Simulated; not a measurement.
# Yb3In2Ge4, r2SCAN +U: a self-consistent calculation at fixed positions

Program: an electronic-structure code (development build), plane waves with its own PAW datasets. The cell is a crystal's, with a point defect. It was generated, and needn't be a real material.

## Input

Lengths are in Å, energies in eV and positions fractional. Keys for the starting density, mixing and convergence are left out.

```yaml
crystal:
  lattice:
    - [7.137488, -0.065142, -0.046018]
    - [-0.065142, 7.447742, -0.017206]
    - [-0.027506, -0.010284, 4.398233]
  atoms:
    - { symbol: Yb, position: [0.323217, 0.165981, 0.493891] }
    - { symbol: Yb, position: [0.825872, 0.325188, 0.479872] }
    - { symbol: Yb, position: [0.670433, 0.826507, 0.493714] }
    - { symbol: In, position: [0.986636, 0.002059, 0.01014] }
    - { symbol: In, position: [0.500325, 0.495624, 8.2e-05] }
    - { symbol: Ge, position: [0.380389, 0.872551, 0.007] }
    - { symbol: Ge, position: [0.117241, 0.37867, 0.005486] }
    - { symbol: Ge, position: [0.629328, 0.129643, 0.999755] }
    - { symbol: Ge, position: [0.871092, 0.631406, 0.979728] }
kpoints:
  mp_grid: { grid: [3, 3, 4], shift: [0.5, 0.0, 0.5] }
magnetization:
  spin_polarized: false
scf:
  occupations: { method: fermi_dirac, width: 0.0386 }
hamiltonian:
  pseudopotentials: { kind: paw }
  xc: r2scan
  hubbard:
    projectors: all-electron-ortho-atomic
    sites: [{ species: Yb, l: f, u_eff: 4.01 }]
basis:
  ecutwfc: 500
```

## Result

- Free energy: -69855.1671 eV per cell, -7761.6852 eV per atom (its zero depends on the PAW datasets)
- Energy extrapolated to zero smearing: -69855.1451 eV per cell
- Valence electrons: 154
- k-points at the start of the run: 18
- Spin: not polarised

Electrons near each atom are the smooth valence density's integral over a sphere (radii in Å: Yb 1.40, In 1.40, Ge 1.40). The spheres may overlap, only waves up to 11 Å⁻¹ are summed, and the values aren't ionic charges.

| Atom | Electrons |
|---|---|
| Yb 1 | 22.10 |
| Yb 2 | 22.11 |
| Yb 3 | 22.10 |
| In 4 | 11.43 |
| In 5 | 11.39 |
| Ge 6 | 12.87 |
| Ge 7 | 12.90 |
| Ge 8 | 13.06 |
| Ge 9 | 12.90 |

Eigenvalues of the Hubbard occupation matrices (for one spin):

- Yb 1 4f: 0.98 0.99 0.99 0.99 0.99 0.99 0.99
- Yb 2 4f: 0.98 0.99 0.99 0.99 0.99 0.99 0.99
- Yb 3 4f: 0.98 0.99 0.99 0.99 0.99 0.99 0.99

Long-wave Fourier components of the smooth valence density, as its integral over the cell times exp(-iG·r), in electrons:

| h k l | d, Å | Re | Im |
|---|---|---|---|
| 0 1 0 | 7.447 | 11.1 | -19.2 |
| 1 0 0 | 7.136 | -10.1 | 21.4 |
| 1 -1 0 | 5.199 | -1.23 | 1.31 |
| 1 1 0 | 5.107 | -31.9 | -17.6 |
| 0 0 1 | 4.398 | 6.74 | -4.09 |
| 0 1 -1 | 3.795 | -6.65 | 17.0 |
| 0 1 1 | 3.779 | -12.6 | 14.6 |
| 1 0 -1 | 3.766 | 8.05 | -14.1 |
| 0 2 0 | 3.723 | -14.0 | 14.2 |
| 1 0 1 | 3.723 | 9.07 | -14.0 |
| 2 0 0 | 3.568 | -13.4 | 15.2 |
| 1 -1 -1 | 3.368 | -7.78 | -0.38 |
| 1 1 -1 | 3.353 | 23.6 | 17.7 |
| 1 -1 1 | 3.348 | -4.25 | 2.59 |

This state isn't known to be the ground state.
